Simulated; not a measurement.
# Nd3In, LDA with spin-orbit coupling: a self-consistent calculation at fixed positions

Program: an electronic-structure code (development build), plane waves with its own PAW datasets. The cell is a known structure type with other elements put in, then strained and with its atoms displaced. It was generated, and needn't be a real material.

## Input

Lengths are in Å, energies in eV and positions fractional. Keys for the starting density, mixing and convergence are left out.

```yaml
crystal:
  lattice:
    - [4.918941, -0.029373, -0.098964]
    - [-0.029373, 5.085319, 0.005172]
    - [-0.098964, 0.005172, 4.989961]
  atoms:
    - { symbol: Nd, position: [0.960851, 0.456052, 0.508911], spin: 3, spin_axis: [-0.01983, 0.00104, 0.9998] }
    - { symbol: Nd, position: [0.528573, 0.997313, 0.484865], spin: 3, spin_axis: [-0.01983, 0.00104, 0.9998] }
    - { symbol: Nd, position: [0.437553, 0.488987, 0.970806], spin: 3, spin_axis: [-0.01983, 0.00104, 0.9998] }
    - { symbol: In, position: [0.959788, 0.049424, 0.954592] }
kpoints:
  mp_grid: { grid: [4, 4, 4], shift: [0.5, 0.5, 0.0] }
magnetization:
  noncollinear: true
  spin_orbit: true
scf:
  occupations: { method: cold, width: 0.0659 }
hamiltonian:
  pseudopotentials: { kind: paw_fr }
  xc: lda
basis:
  ecutwfc: 420
```

## Result

- Free energy: -26911.6115 eV per cell, -6727.9029 eV per atom (its zero depends on the PAW datasets)
- Energy extrapolated to zero smearing: -26911.6148 eV per cell
- Valence electrons: 55
- k-points at the start of the run: 64
- Spin: spinor wavefunctions
- Total spin moment of the cell: about (-6.9, 6.1, 6.8) μB

Electrons near each atom are the smooth valence density's integral over a sphere (radii in Å: Nd 1.40, In 1.40). The spheres may overlap, only waves up to 11 Å⁻¹ are summed, and the values aren't ionic charges. The spin moments are the program's own, under a smooth weight round each atom that overlaps its neighbours', so an atom can show some of a neighbour's spin and they needn't add up to the total.

| Atom | Electrons | Spin moment (x, y, z), μB |
|---|---|---|
| Nd 1 | 11.67 | -2.03, 1.64, 1.82 |
| Nd 2 | 11.63 | -1.87, 1.81, 1.81 |
| Nd 3 | 11.62 | -1.83, 1.60, 2.04 |
| In 4 | 11.58 | 0.01, -0.01, -0.01 |

Long-wave Fourier components of the smooth valence density, as its integral over the cell times exp(-iG·r), in electrons:

| h k l | d, Å | Re | Im |
|---|---|---|---|
| 0 1 0 | 5.085 | 0.10 | -6.68 |
| 0 0 1 | 4.987 | -0.34 | 4.47 |
| 1 0 0 | 4.916 | 0.55 | 3.04 |
| 1 0 -1 | 3.573 | 1.04 | -6.47 |
| 0 1 1 | 3.563 | 0.94 | -1.34 |
| 0 1 -1 | 3.558 | -1.08 | -0.75 |
| 1 -1 0 | 3.555 | -0.79 | 8.95 |
| 1 1 0 | 3.514 | 1.15 | 0.37 |
| 1 0 1 | 3.433 | 0.99 | -1.91 |
| 1 -1 -1 | 2.937 | 26.0 | 1.26 |
| 1 1 -1 | 2.910 | 24.3 | 1.10 |
| 1 -1 1 | 2.855 | 22.3 | 7.22 |
| 1 1 1 | 2.836 | 23.3 | 7.59 |
| 0 2 0 | 2.542 | 20.0 | -0.08 |

This state isn't known to be the ground state. An open f shell has many self-consistent states, and a run often ends in a higher one.
